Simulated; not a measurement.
# GaHfPd, PBE: a self-consistent calculation at fixed positions

Program: an electronic-structure code (development build), plane waves with its own PAW datasets. The cell is a known structure type with other elements put in, then strained and with its atoms displaced. It was generated, and needn't be a real material.

## Input

Lengths are in Å, energies in eV and positions fractional. Keys for the starting density, mixing and convergence are left out.

```yaml
crystal:
  lattice:
    - [-2.8e-05, 2.997959, 2.997959]
    - [2.99782, -3.0e-06, 2.997934]
    - [2.997811, 2.997924, 7.0e-06]
  atoms:
    - { symbol: Ga, position: [0.463444, 0.461974, 0.520777] }
    - { symbol: Hf, position: [0.030009, 0.99765, 0.985441] }
    - { symbol: Pd, position: [0.225345, 0.215157, 0.291936] }
kpoints:
  mp_grid: { grid: [5, 5, 5], shift: [0.0, 0.0, 0.0] }
magnetization:
  spin_polarized: false
scf:
  occupations: { method: fermi_dirac }
  lower_state_search: "off"
hamiltonian:
  pseudopotentials: { kind: paw }
  xc: pbe
basis:
  ecutwfc: 420
```

## Result

- Free energy: -26478.0783 eV per cell, -8826.0261 eV per atom (its zero depends on the PAW datasets)
- Energy extrapolated to zero smearing: -26478.0217 eV per cell
- Valence electrons: 57
- k-points at the start of the run: 63
- Spin: not polarised

Electrons near each atom are the smooth valence density's integral over a sphere (radii in Å: Ga 1.40, Hf 1.40, Pd 1.40). The spheres may overlap, only waves up to 11 Å⁻¹ are summed, and the values aren't ionic charges.

| Atom | Electrons |
|---|---|
| Ga 1 | 12.40 |
| Hf 2 | 24.18 |
| Pd 3 | 17.88 |

Long-wave Fourier components of the smooth valence density, as its integral over the cell times exp(-iG·r), in electrons:

| h k l | d, Å | Re | Im |
|---|---|---|---|
| 1 0 0 | 3.462 | 11.1 | -18.5 |
| 0 1 0 | 3.462 | 12.2 | -14.6 |
| 1 1 1 | 3.462 | 8.17 | 7.98 |
| 0 0 1 | 3.462 | 5.72 | -9.42 |
| 1 1 0 | 2.998 | 14.3 | -3.14 |
| 1 0 1 | 2.998 | 14.8 | 0.49 |
| 0 1 1 | 2.998 | 14.7 | 3.35 |
| 2 1 1 | 2.120 | 26.3 | 2.50 |
| 0 1 -1 | 2.120 | 26.7 | 5.32 |
| 1 -1 0 | 2.120 | 28.0 | -3.21 |
| 1 0 -1 | 2.120 | 26.5 | 2.21 |
| 1 2 1 | 2.120 | 26.5 | 5.64 |
| 1 1 2 | 2.120 | 27.9 | 0.39 |
| 2 0 1 | 1.808 | 4.00 | 1.05 |

This state isn't known to be the ground state.
